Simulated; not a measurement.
# Si2Mg4O8, BLYP: a self-consistent calculation at fixed positions

Program: an electronic-structure code (development build), plane waves with its own PAW datasets. The cell matches entry 9001573 of the Crystallography Open Database, at 1.049 times its volume per atom.

## Input

Lengths are in Å, energies in eV and positions fractional. Keys for the starting density, mixing and convergence are left out.

```yaml
crystal:
  lattice:
    - [0.0, 4.1004999, 4.1004999]
    - [4.1004999, 0.0, 4.1004999]
    - [4.1004999, 4.1004999, 0.0]
  atoms:
    - { symbol: Si, position: [0.125, 0.125, 0.125] }
    - { symbol: Si, position: [0.875, 0.875, 0.875] }
    - { symbol: Mg, position: [0.5, 0.5, 0.5] }
    - { symbol: Mg, position: [0.0, 0.5, 0.5] }
    - { symbol: Mg, position: [0.5, 0.5, 0.0] }
    - { symbol: Mg, position: [0.5, 0.0, 0.5] }
    - { symbol: O, position: [0.2441, 0.2441, 0.2441] }
    - { symbol: O, position: [0.2323, 0.7559, 0.7559] }
    - { symbol: O, position: [0.2441, 0.2441, 0.7677] }
    - { symbol: O, position: [0.7559, 0.2323, 0.7559] }
    - { symbol: O, position: [0.7677, 0.2441, 0.2441] }
    - { symbol: O, position: [0.7559, 0.7559, 0.7559] }
    - { symbol: O, position: [0.2441, 0.7677, 0.2441] }
    - { symbol: O, position: [0.7559, 0.7559, 0.2323] }
kpoints:
  mp_grid: { grid: [4, 4, 4], shift: [0.0, 0.0, 0.0] }
magnetization:
  spin_polarized: false
scf:
  occupations: { method: fermi_dirac }
hamiltonian:
  pseudopotentials: { kind: paw }
  xc: blyp
total_charge: 1
basis:
  ecutwfc: 420
```

## Result

- Free energy: -13568.2890 eV per cell, -969.1635 eV per atom (its zero depends on the PAW datasets)
- Energy extrapolated to zero smearing: -13568.1590 eV per cell
- Valence electrons: 95
- k-points at the start of the run: 8
- Spin: not polarised

Electrons near each atom are the smooth valence density's integral over a sphere (radii in Å: Si 1.40, Mg 1.40, O 0.95). The spheres may overlap, only waves up to 11 Å⁻¹ are summed, and the values aren't ionic charges.

| Atom | Electrons |
|---|---|
| Si 1 | 6.09 |
| Si 2 | 6.09 |
| Mg 3 | 9.60 |
| Mg 4 | 9.60 |
| Mg 5 | 9.60 |
| Mg 6 | 9.60 |
| O 7 | 5.81 |
| O 8 | 5.81 |
| O 9 | 5.81 |
| O 10 | 5.81 |
| O 11 | 5.81 |
| O 12 | 5.81 |
| O 13 | 5.81 |
| O 14 | 5.81 |

Long-wave Fourier components of the smooth valence density, as its integral over the cell times exp(-iG·r), in electrons:

| h k l | d, Å | Re | Im |
|---|---|---|---|
| 0 0 1 | 4.735 | -11.2 | 0.00 |
| 0 1 0 | 4.735 | -11.2 | 0.00 |
| 1 0 0 | 4.735 | -11.2 | 0.00 |
| 1 1 1 | 4.735 | 11.2 | 0.00 |
| 1 2 1 | 2.900 | -1.61 | 0.00 |
| 2 1 1 | 2.900 | -1.61 | 0.00 |
| 0 1 -1 | 2.900 | 1.61 | 0.00 |
| 1 0 -1 | 2.900 | 1.61 | 0.00 |
| 1 1 2 | 2.900 | -1.61 | 0.00 |
| 1 -1 0 | 2.900 | 1.61 | 0.00 |
| 1 1 -1 | 2.473 | 14.3 | 0.00 |
| 1 2 0 | 2.473 | -14.3 | 0.00 |
| 1 2 2 | 2.473 | -14.3 | 0.00 |
| 2 1 0 | 2.473 | -14.3 | 0.00 |

This state isn't known to be the ground state.
